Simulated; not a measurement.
# In2ZnTe4, PBE: a self-consistent calculation at fixed positions

Program: an electronic-structure code (development build), plane waves with its own PAW datasets. The cell is strained, with displaced atoms. It was generated, and needn't be a real material.

## Input

Lengths are in Å, energies in eV and positions fractional. Keys for the starting density, mixing and convergence are left out.

```yaml
crystal:
  lattice:
    - [0.135104, 6.264788, -0.084982]
    - [6.280035, 0.135104, -0.04419]
    - [3.251745, 3.2849, -6.356087]
  atoms:
    - { symbol: In, position: [0.499079, 0.470006, 0.018126] }
    - { symbol: In, position: [0.741574, 0.276717, 0.485891] }
    - { symbol: Zn, position: [0.018491, 0.01502, 0.981954] }
    - { symbol: Te, position: [0.379504, 0.373087, 0.749578] }
    - { symbol: Te, position: [0.609021, 0.128575, 0.253021] }
    - { symbol: Te, position: [0.849498, 0.842032, 0.757228] }
    - { symbol: Te, position: [0.117017, 0.61829, 0.245785] }
kpoints:
  mp_grid: { grid: [3, 3, 3], shift: [0.0, 0.5, 0.5] }
magnetization:
  spin_polarized: false
scf:
  occupations: { method: fermi_dirac }
  lower_state_search: "off"
hamiltonian:
  pseudopotentials: { kind: paw }
  xc: pbe
basis:
  ecutwfc: 420
```

## Result

- Free energy: -42435.5980 eV per cell, -6062.2283 eV per atom (its zero depends on the PAW datasets)
- Energy extrapolated to zero smearing: -42435.5979 eV per cell
- Valence electrons: 102
- k-points at the start of the run: 14
- Spin: not polarised

Electrons near each atom are the smooth valence density's integral over a sphere (radii in Å: In 1.40, Zn 1.40, Te 1.40). The spheres may overlap, only waves up to 11 Å⁻¹ are summed, and the values aren't ionic charges.

| Atom | Electrons |
|---|---|
| In 1 | 11.72 |
| In 2 | 11.60 |
| Zn 3 | 11.05 |
| Te 4 | 14.23 |
| Te 5 | 14.25 |
| Te 6 | 14.14 |
| Te 7 | 14.22 |

Long-wave Fourier components of the smooth valence density, as its integral over the cell times exp(-iG·r), in electrons:

| h k l | d, Å | Re | Im |
|---|---|---|---|
| 0 0 1 | 6.289 | 11.4 | -0.98 |
| 1 0 1 | 5.664 | 0.04 | -10.8 |
| 0 1 1 | 5.645 | -1.67 | 9.61 |
| 0 1 0 | 5.586 | -4.44 | -12.4 |
| 1 0 0 | 5.545 | -3.11 | 10.5 |
| 1 1 1 | 4.529 | 10.3 | -1.50 |
| 1 -1 0 | 4.340 | 9.82 | -6.72 |
| 1 1 2 | 3.727 | 32.0 | -43.4 |
| 1 1 0 | 3.626 | 20.6 | 41.6 |
| 1 -1 1 | 3.587 | 25.5 | 44.1 |
| 1 -1 -1 | 3.556 | 27.0 | -43.6 |
| 1 0 2 | 3.527 | -0.74 | 10.1 |
| 0 1 2 | 3.508 | 2.53 | -6.32 |
| 0 1 -1 | 3.465 | 4.67 | 5.53 |

This state isn't known to be the ground state.
